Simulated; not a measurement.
# Sn4Pd4Gd4, PBE: a self-consistent calculation at fixed positions

Program: an electronic-structure code (development build), plane waves with its own PAW datasets. The cell is strained, with displaced atoms. It was generated, and needn't be a real material.

## Input

Lengths are in Å, energies in eV and positions fractional. Keys for the starting density, mixing and convergence are left out.

```yaml
crystal:
  lattice:
    - [7.175581, 0.046351, 0.00696]
    - [0.029444, 4.765009, -0.108867]
    - [0.007604, -0.187233, 8.095873]
  atoms:
    - { symbol: Sn, position: [0.274905, 0.233168, 0.419559] }
    - { symbol: Sn, position: [0.170742, 0.750891, 0.898709] }
    - { symbol: Sn, position: [0.789064, 0.278129, 0.078605] }
    - { symbol: Sn, position: [0.697424, 0.761405, 0.597979] }
    - { symbol: Pd, position: [0.227698, 0.208553, 0.140329] }
    - { symbol: Pd, position: [0.323075, 0.709055, 0.582877] }
    - { symbol: Pd, position: [0.738265, 0.285318, 0.390766] }
    - { symbol: Pd, position: [0.761939, 0.766401, 0.902055] }
    - { symbol: Gd, position: [0.988512, 0.18884, 0.680045] }
    - { symbol: Gd, position: [0.506885, 0.705283, 0.197042] }
    - { symbol: Gd, position: [0.483931, 0.320075, 0.801264] }
    - { symbol: Gd, position: [0.015251, 0.766714, 0.293151] }
kpoints:
  mp_grid: { grid: [3, 4, 3], shift: [0.0, 0.5, 0.5] }
magnetization:
  spin_polarized: false
scf:
  occupations: { method: fermi_dirac }
  lower_state_search: "off"
hamiltonian:
  pseudopotentials: { kind: paw }
  xc: pbe
basis:
  ecutwfc: 420
```

## Result

- Free energy: -89297.1720 eV per cell, -7441.4310 eV per atom (its zero depends on the PAW datasets)
- Energy extrapolated to zero smearing: -89295.4571 eV per cell
- Valence electrons: 200
- k-points at the start of the run: 18
- Spin: not polarised

Electrons near each atom are the smooth valence density's integral over a sphere (radii in Å: Sn 1.40, Pd 1.40, Gd 1.40). The spheres may overlap, only waves up to 11 Å⁻¹ are summed, and the values aren't ionic charges.

| Atom | Electrons |
|---|---|
| Sn 1 | 12.63 |
| Sn 2 | 12.30 |
| Sn 3 | 12.40 |
| Sn 4 | 12.46 |
| Pd 5 | 17.47 |
| Pd 6 | 17.38 |
| Pd 7 | 17.31 |
| Pd 8 | 17.40 |
| Gd 9 | 15.89 |
| Gd 10 | 15.85 |
| Gd 11 | 15.87 |
| Gd 12 | 15.86 |

Long-wave Fourier components of the smooth valence density, as its integral over the cell times exp(-iG·r), in electrons:

| h k l | d, Å | Re | Im |
|---|---|---|---|
| 0 0 1 | 8.089 | -4.11 | -3.74 |
| 1 0 0 | 7.175 | -2.02 | 1.12 |
| 1 0 1 | 5.374 | -3.84 | 1.51 |
| 1 0 -1 | 5.362 | 5.96 | 9.30 |
| 0 1 0 | 4.761 | -4.80 | 2.26 |
| 0 1 -1 | 4.188 | 9.99 | 3.37 |
| 0 0 2 | 4.045 | -10.8 | -2.16 |
| 0 1 1 | 4.023 | -8.79 | 3.82 |
| 1 1 0 | 3.990 | 14.8 | -8.60 |
| 1 -1 0 | 3.944 | 18.8 | 1.53 |
| 1 1 -1 | 3.633 | -1.69 | 1.57 |
| 1 -1 1 | 3.601 | -0.73 | -4.18 |
| 2 0 0 | 3.588 | -29.0 | 1.33 |
| 1 1 1 | 3.527 | -19.2 | 9.12 |

This state isn't known to be the ground state.
